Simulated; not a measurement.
# I2O6Li2, a composed functional: a self-consistent calculation at fixed positions

Program: an electronic-structure code (development build), plane waves with its own PAW datasets. The cell is strained, with displaced atoms. It was generated, and needn't be a real material.

## Input

Lengths are in Å, energies in eV and positions fractional. Keys for the starting density, mixing and convergence are left out.

```yaml
crystal:
  lattice:
    - [2.73321, 4.935223, 0.028674]
    - [-2.685059, 4.907423, 0.026223]
    - [0.002314, 0.029921, 5.302173]
  atoms:
    - { symbol: I, position: [0.338195, 0.336265, 0.264131] }
    - { symbol: I, position: [0.695629, 0.651345, 0.736939] }
    - { symbol: O, position: [0.31073, 0.677595, 0.998903] }
    - { symbol: O, position: [0.345258, 0.999228, 0.488618] }
    - { symbol: O, position: [0.019285, 0.358939, 0.999336] }
    - { symbol: O, position: [0.678984, 0.310484, 0.49198] }
    - { symbol: O, position: [0.671878, 0.994711, 0.016597] }
    - { symbol: O, position: [0.986083, 0.69221, 0.49554] }
    - { symbol: Li, position: [0.009722, 0.007843, 0.241799] }
    - { symbol: Li, position: [0.994411, 0.010951, 0.782267] }
kpoints:
  mp_grid: { grid: [4, 4, 4], shift: [0.5, 0.0, 0.5] }
magnetization:
  spin_polarized: false
scf:
  occupations: { method: fermi_dirac, width: 0.0366 }
  lower_state_search: "off"
hamiltonian:
  pseudopotentials: { kind: paw }
  xc: { exchange: slater, correlation: pbe }
basis:
  ecutwfc: 420
```

## Result

- Free energy: -18262.5796 eV per cell, -1826.2580 eV per atom (its zero depends on the PAW datasets)
- Energy extrapolated to zero smearing: -18262.5772 eV per cell
- Valence electrons: 76
- k-points at the start of the run: 32
- Spin: not polarised

Electrons near each atom are the smooth valence density's integral over a sphere (radii in Å: I 1.40, O 0.95, Li 1.40). The spheres may overlap, only waves up to 11 Å⁻¹ are summed, and the values aren't ionic charges.

| Atom | Electrons |
|---|---|
| I 1 | 14.73 |
| I 2 | 14.66 |
| O 3 | 5.40 |
| O 4 | 5.43 |
| O 5 | 5.45 |
| O 6 | 5.42 |
| O 7 | 5.40 |
| O 8 | 5.44 |
| Li 9 | 2.90 |
| Li 10 | 2.83 |

Long-wave Fourier components of the smooth valence density, as the integral over the cell of the density times exp(-iG·r), in electrons:

| h k l | d, Å | Re | Im |
|---|---|---|---|
| 0 0 1 | 5.302 | -1.65 | -1.38 |
| 1 1 0 | 4.921 | -10.2 | 2.68 |
| 1 0 0 | 4.767 | -5.96 | 1.11 |
| 0 1 0 | 4.726 | -8.65 | 0.12 |
| 1 1 1 | 3.627 | 19.6 | -0.68 |
| 1 1 -1 | 3.587 | -18.6 | 1.39 |
| 1 0 1 | 3.555 | -17.4 | 0.79 |
| 0 1 1 | 3.536 | -18.5 | -0.70 |
| 1 0 -1 | 3.534 | 21.4 | -4.13 |
| 0 1 -1 | 3.520 | 18.1 | 2.34 |
| 2 1 0 | 2.819 | 9.23 | -2.40 |
| 1 2 0 | 2.794 | 10.9 | -0.15 |
| 1 -1 0 | 2.709 | 8.29 | -2.57 |
| 0 0 2 | 2.651 | 3.01 | 1.08 |

This state isn't known to be the ground state.
